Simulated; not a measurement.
# Cu4SnCd, PBE: a self-consistent calculation at fixed positions

Program: an electronic-structure code (development build), plane waves with its own PAW datasets. The cell is a known structure type with other elements put in, then strained and with its atoms displaced. It was generated, and needn't be a real material.

## Input

Lengths are in Å, energies in eV and positions fractional. Keys for the starting density, mixing and convergence are left out.

```yaml
crystal:
  lattice:
    - [0.203168, 3.581734, 3.605345]
    - [3.818837, -0.030711, 3.839225]
    - [3.74095, 3.737727, 0.047176]
  atoms:
    - { symbol: Cu, position: [0.612815, 0.622198, 0.624527] }
    - { symbol: Cu, position: [0.116415, 0.623363, 0.650482] }
    - { symbol: Cu, position: [0.627761, 0.63443, 0.138627] }
    - { symbol: Cu, position: [0.612421, 0.127494, 0.62435] }
    - { symbol: Sn, position: [0.982493, 0.998135, 0.980928] }
    - { symbol: Cd, position: [0.255735, 0.250012, 0.246801] }
kpoints:
  mp_grid: { grid: [5, 4, 4], shift: [0.0, 0.0, 0.5] }
magnetization:
  spin_polarized: false
scf:
  occupations: { method: fermi_dirac }
  lower_state_search: "off"
hamiltonian:
  pseudopotentials: { kind: paw }
  xc: pbe
basis:
  ecutwfc: 420
```

## Result

- Free energy: -40778.9246 eV per cell, -6796.4874 eV per atom (its zero depends on the PAW datasets)
- Energy extrapolated to zero smearing: -40778.8924 eV per cell
- Valence electrons: 110
- k-points at the start of the run: 40
- Spin: not polarised

Electrons near each atom are the smooth valence density's integral over a sphere (radii in Å: Cu 1.40, Sn 1.40, Cd 1.40). The spheres may overlap, only waves up to 11 Å⁻¹ are summed, and the values aren't ionic charges.

| Atom | Electrons |
|---|---|
| Cu 1 | 18.48 |
| Cu 2 | 18.56 |
| Cu 3 | 18.49 |
| Cu 4 | 18.46 |
| Sn 5 | 12.15 |
| Cd 6 | 18.72 |

Long-wave Fourier components of the smooth valence density, as its integral over the cell times exp(-iG·r), in electrons:

| h k l | d, Å | Re | Im |
|---|---|---|---|
| 0 1 0 | 4.381 | -12.8 | 7.47 |
| 1 1 1 | 4.334 | -16.2 | -1.16 |
| 0 0 1 | 4.261 | -11.8 | 9.10 |
| 1 0 0 | 4.025 | -14.5 | 7.28 |
| 1 1 0 | 3.687 | -7.44 | 1.75 |
| 1 0 1 | 3.670 | -0.01 | 2.34 |
| 0 1 1 | 3.668 | -5.28 | 0.94 |
| 1 2 1 | 2.707 | 19.4 | -4.90 |
| 0 1 -1 | 2.672 | 19.4 | 1.40 |
| 1 1 2 | 2.644 | 19.0 | 2.08 |
| 1 -1 0 | 2.548 | 18.8 | -0.26 |
| 2 1 1 | 2.535 | 18.2 | -0.46 |
| 1 0 -1 | 2.505 | 18.8 | -2.47 |
| 1 2 0 | 2.296 | 24.6 | 28.7 |

This state isn't known to be the ground state.
